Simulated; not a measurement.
# As2Ho, r2SCAN: a self-consistent calculation at fixed positions

Program: an electronic-structure code (development build), plane waves with its own PAW datasets. The cell is a known structure type with other elements put in, then strained and with its atoms displaced. It was generated, and needn't be a real material.

## Input

Lengths are in Å, energies in eV and positions fractional. Keys for the starting density, mixing and convergence are left out.

```yaml
crystal:
  lattice:
    - [1.528742, 2.633156, -0.004616]
    - [1.523022, -2.629853, -0.000887]
    - [0.012906, 0.00505, -7.13509]
  atoms:
    - { symbol: As, position: [0.448765, 0.946748, 0.648793] }
    - { symbol: As, position: [0.048953, 0.613825, 0.334785] }
    - { symbol: Ho, position: [0.810722, 0.882822, 0.005843] }
kpoints:
  mp_grid: { grid: [7, 7, 3], shift: [0.5, 0.5, 0.5] }
magnetization:
  spin_polarized: false
scf:
  occupations: { method: fermi_dirac }
  lower_state_search: standard
hamiltonian:
  pseudopotentials: { kind: paw }
  xc: r2scan
basis:
  ecutwfc: 500
```

## Result

- Free energy: -21056.7027 eV per cell, -7018.9009 eV per atom (its zero depends on the PAW datasets)
- Energy extrapolated to zero smearing: -21056.5462 eV per cell
- Valence electrons: 51
- k-points at the start of the run: 74
- Spin: not polarised

Electrons near each atom are the smooth valence density's integral over a sphere (radii in Å: As 1.40, Ho 1.40). The spheres may overlap, only waves up to 11 Å⁻¹ are summed, and the values aren't ionic charges.

| Atom | Electrons |
|---|---|
| As 1 | 14.00 |
| As 2 | 14.07 |
| Ho 3 | 19.30 |

Long-wave Fourier components of the smooth valence density, as its integral over the cell times exp(-iG·r), in electrons:

| h k l | d, Å | Re | Im |
|---|---|---|---|
| 0 0 1 | 7.135 | 3.91 | -1.50 |
| 0 0 2 | 3.567 | 6.37 | -2.03 |
| 1 0 0 | 2.643 | 4.65 | 5.75 |
| 0 1 0 | 2.638 | 10.9 | 17.3 |
| 1 -1 0 | 2.631 | -6.49 | 1.86 |
| 1 0 1 | 2.481 | 5.39 | -0.23 |
| 0 1 1 | 2.476 | 9.99 | 15.2 |
| 1 0 -1 | 2.475 | 4.67 | 27.7 |
| 0 1 -1 | 2.472 | 4.17 | -8.69 |
| 1 -1 1 | 2.470 | 16.7 | 6.24 |
| 1 -1 -1 | 2.468 | 22.5 | 7.27 |
| 0 0 3 | 2.378 | 27.5 | 1.28 |
| 1 0 2 | 2.127 | 2.75 | 24.0 |
| 0 1 2 | 2.123 | 6.58 | -8.81 |

This state isn't known to be the ground state.
